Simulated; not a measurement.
# CaSi6, a composed functional: a self-consistent calculation at fixed positions

Program: an electronic-structure code (development build), plane waves with its own PAW datasets. The cell is a known structure type with other elements put in, then strained and with its atoms displaced. It was generated, and needn't be a real material.

## Input

Lengths are in Å, energies in eV and positions fractional. Keys for the starting density, mixing and convergence are left out.

```yaml
crystal:
  lattice:
    - [4.946687, 0.02046, 0.033815]
    - [0.02046, 4.879819, 0.049355]
    - [0.033815, 0.049355, 4.908764]
  atoms:
    - { symbol: Ca, position: [0.511662, 0.499219, 0.484163] }
    - { symbol: Si, position: [0.039066, 0.000424, 0.301159] }
    - { symbol: Si, position: [0.978545, 0.998759, 0.712079] }
    - { symbol: Si, position: [0.332074, 0.987251, 0.991119] }
    - { symbol: Si, position: [0.729612, 0.983167, 0.039575] }
    - { symbol: Si, position: [0.985246, 0.278928, 0.993886] }
    - { symbol: Si, position: [0.018758, 0.72215, 0.03125] }
kpoints:
  mp_grid: { grid: [4, 4, 4], shift: [0.5, 0.5, 0.5] }
magnetization:
  spin_polarized: false
scf:
  occupations: { method: gaussian, width: 0.0105 }
  lower_state_search: "off"
hamiltonian:
  pseudopotentials: { kind: paw }
  xc: { exchange: slater, correlation: pbe }
basis:
  ecutwfc: 420
```

## Result

- Free energy: -5304.0626 eV per cell, -757.7232 eV per atom (its zero depends on the PAW datasets)
- Energy extrapolated to zero smearing: -5304.0622 eV per cell
- Valence electrons: 34
- k-points at the start of the run: 32
- Spin: not polarised

Electrons near each atom are the smooth valence density's integral over a sphere (radii in Å: Ca 1.40, Si 1.40). The spheres may overlap, only waves up to 11 Å⁻¹ are summed, and the values aren't ionic charges.

| Atom | Electrons |
|---|---|
| Ca 1 | 8.31 |
| Si 2 | 5.12 |
| Si 3 | 4.89 |
| Si 4 | 4.66 |
| Si 5 | 5.39 |
| Si 6 | 4.91 |
| Si 7 | 5.15 |

Long-wave Fourier components of the smooth valence density, as its integral over the cell times exp(-iG·r), in electrons:

| h k l | d, Å | Re | Im |
|---|---|---|---|
| 1 0 0 | 4.946 | 0.89 | 0.58 |
| 0 0 1 | 4.908 | 1.08 | -1.60 |
| 0 1 0 | 4.879 | 1.71 | 0.47 |
| 1 0 1 | 3.508 | 7.45 | 0.21 |
| 0 1 1 | 3.495 | 8.44 | 0.68 |
| 1 1 0 | 3.488 | 8.18 | -0.43 |
| 1 0 -1 | 3.460 | 7.61 | -0.65 |
| 1 -1 0 | 3.459 | 7.56 | -0.36 |
| 0 1 -1 | 3.426 | 7.49 | -0.06 |
| 1 1 1 | 2.876 | -6.16 | -0.01 |
| 1 -1 -1 | 2.834 | -6.15 | 1.13 |
| 1 -1 1 | 2.821 | -6.79 | 0.11 |
| 1 1 -1 | 2.811 | -6.17 | 0.96 |
| 2 0 0 | 2.473 | 6.17 | -0.47 |

This state isn't known to be the ground state.
